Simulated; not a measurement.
# VSr7F16, PBEsol +U: a self-consistent calculation at fixed positions

Program: an electronic-structure code (development build), plane waves with its own PAW datasets. The cell is a crystal's, with a point defect. It was generated, and needn't be a real material.

## Input

Lengths are in Å, energies in eV and positions fractional. Keys for the starting density, mixing and convergence are left out.

```yaml
crystal:
  lattice:
    - [0.0, 5.74645797, 5.74645797]
    - [5.74645797, 0.0, 5.74645797]
    - [5.74645797, 5.74645797, 0.0]
  atoms:
    - { symbol: V, position: [0.0, 0.0, 0.0], spin: 1.0 }
    - { symbol: Sr, position: [0.0, 0.0, 0.5] }
    - { symbol: Sr, position: [0.0, 0.5, 0.0] }
    - { symbol: Sr, position: [0.0, 0.5, 0.5] }
    - { symbol: Sr, position: [0.5, 0.0, 0.0] }
    - { symbol: Sr, position: [0.5, 0.0, 0.5] }
    - { symbol: Sr, position: [0.5, 0.5, 0.0] }
    - { symbol: Sr, position: [0.5, 0.5, 0.5] }
    - { symbol: F, position: [0.125, 0.125, 0.125] }
    - { symbol: F, position: [0.125, 0.125, 0.625] }
    - { symbol: F, position: [0.125, 0.625, 0.125] }
    - { symbol: F, position: [0.125, 0.625, 0.625] }
    - { symbol: F, position: [0.625, 0.125, 0.125] }
    - { symbol: F, position: [0.625, 0.125, 0.625] }
    - { symbol: F, position: [0.625, 0.625, 0.125] }
    - { symbol: F, position: [0.625, 0.625, 0.625] }
    - { symbol: F, position: [0.375, 0.375, 0.375] }
    - { symbol: F, position: [0.375, 0.375, 0.875] }
    - { symbol: F, position: [0.375, 0.875, 0.375] }
    - { symbol: F, position: [0.375, 0.875, 0.875] }
    - { symbol: F, position: [0.875, 0.375, 0.375] }
    - { symbol: F, position: [0.875, 0.375, 0.875] }
    - { symbol: F, position: [0.875, 0.875, 0.375] }
    - { symbol: F, position: [0.875, 0.875, 0.875] }
kpoints:
  mp_grid: { grid: [3, 3, 3], shift: [0.0, 0.0, 0.0] }
magnetization:
  spin_polarized: true
scf:
  occupations: { method: fermi_dirac }
hamiltonian:
  pseudopotentials: { kind: paw }
  xc: pbesol
  hubbard:
    projectors: all-electron-ortho-atomic
    sites: [{ species: V, l: d, u_eff: 6.01 }]
basis:
  ecutwfc: 420
total_charge: 2
```

## Result

- Free energy: -40187.8644 eV per cell, -1674.4944 eV per atom (its zero depends on the PAW datasets)
- Energy extrapolated to zero smearing: -40187.6650 eV per cell
- Valence electrons: 193
- k-points at the start of the run: 4
- Spin: collinear
- Total spin moment of the cell: about 1.9 μB

Electrons near each atom are the smooth valence density's integral over a sphere (radii in Å: V 1.40, Sr 1.40, F 0.96). The spheres may overlap, only waves up to 11 Å⁻¹ are summed, and the values aren't ionic charges. The spin moments are the program's own, from other spheres that don't overlap.

| Atom | Electrons | Spin moment, μB |
|---|---|---|
| V 1 | 10.89 | 1.97 |
| Sr 2 | 8.05 | 0.00 |
| Sr 3 | 8.05 | 0.00 |
| Sr 4 | 8.05 | 0.00 |
| Sr 5 | 8.05 | 0.00 |
| Sr 6 | 8.05 | 0.00 |
| Sr 7 | 8.05 | 0.00 |
| Sr 8 | 8.05 | 0.00 |
| F 9 | 6.66 | -0.03 |
| F 10 | 6.66 | -0.03 |
| F 11 | 6.66 | -0.03 |
| F 12 | 6.67 | -0.01 |
| F 13 | 6.66 | -0.03 |
| F 14 | 6.67 | -0.01 |
| F 15 | 6.67 | -0.01 |
| F 16 | 6.67 | -0.01 |
| F 17 | 6.67 | -0.01 |
| F 18 | 6.67 | -0.01 |
| F 19 | 6.67 | -0.01 |
| F 20 | 6.66 | -0.03 |
| F 21 | 6.67 | -0.01 |
| F 22 | 6.66 | -0.03 |
| F 23 | 6.66 | -0.03 |
| F 24 | 6.66 | -0.03 |

Eigenvalues of the Hubbard occupation matrices (spin up; spin down):

- V 1 3d: 0.16 0.16 0.16 0.99 0.99; 0.02 0.02 0.08 0.08 0.08

Long-wave Fourier components of the smooth valence density, as its integral over the cell times exp(-iG·r), in electrons:

| h k l | d, Å | Re | Im |
|---|---|---|---|
| 0 0 1 | 6.635 | 2.99 | 0.00 |
| 0 1 0 | 6.635 | 2.99 | 0.00 |
| 1 0 0 | 6.635 | 2.99 | 0.00 |
| 1 1 1 | 6.635 | 2.99 | 0.00 |
| 0 1 1 | 5.747 | 3.10 | 0.00 |
| 1 0 1 | 5.747 | 3.10 | 0.00 |
| 1 1 0 | 5.747 | 3.10 | 0.00 |
| 0 1 -1 | 4.063 | 3.11 | 0.00 |
| 1 0 -1 | 4.063 | 3.11 | 0.00 |
| 1 1 2 | 4.063 | 3.11 | 0.00 |
| 1 2 1 | 4.063 | 3.11 | 0.00 |
| 1 -1 0 | 4.063 | 3.11 | 0.00 |
| 2 1 1 | 4.063 | 3.11 | 0.00 |
| 0 1 2 | 3.465 | 3.25 | 0.00 |

This state isn't known to be the ground state.
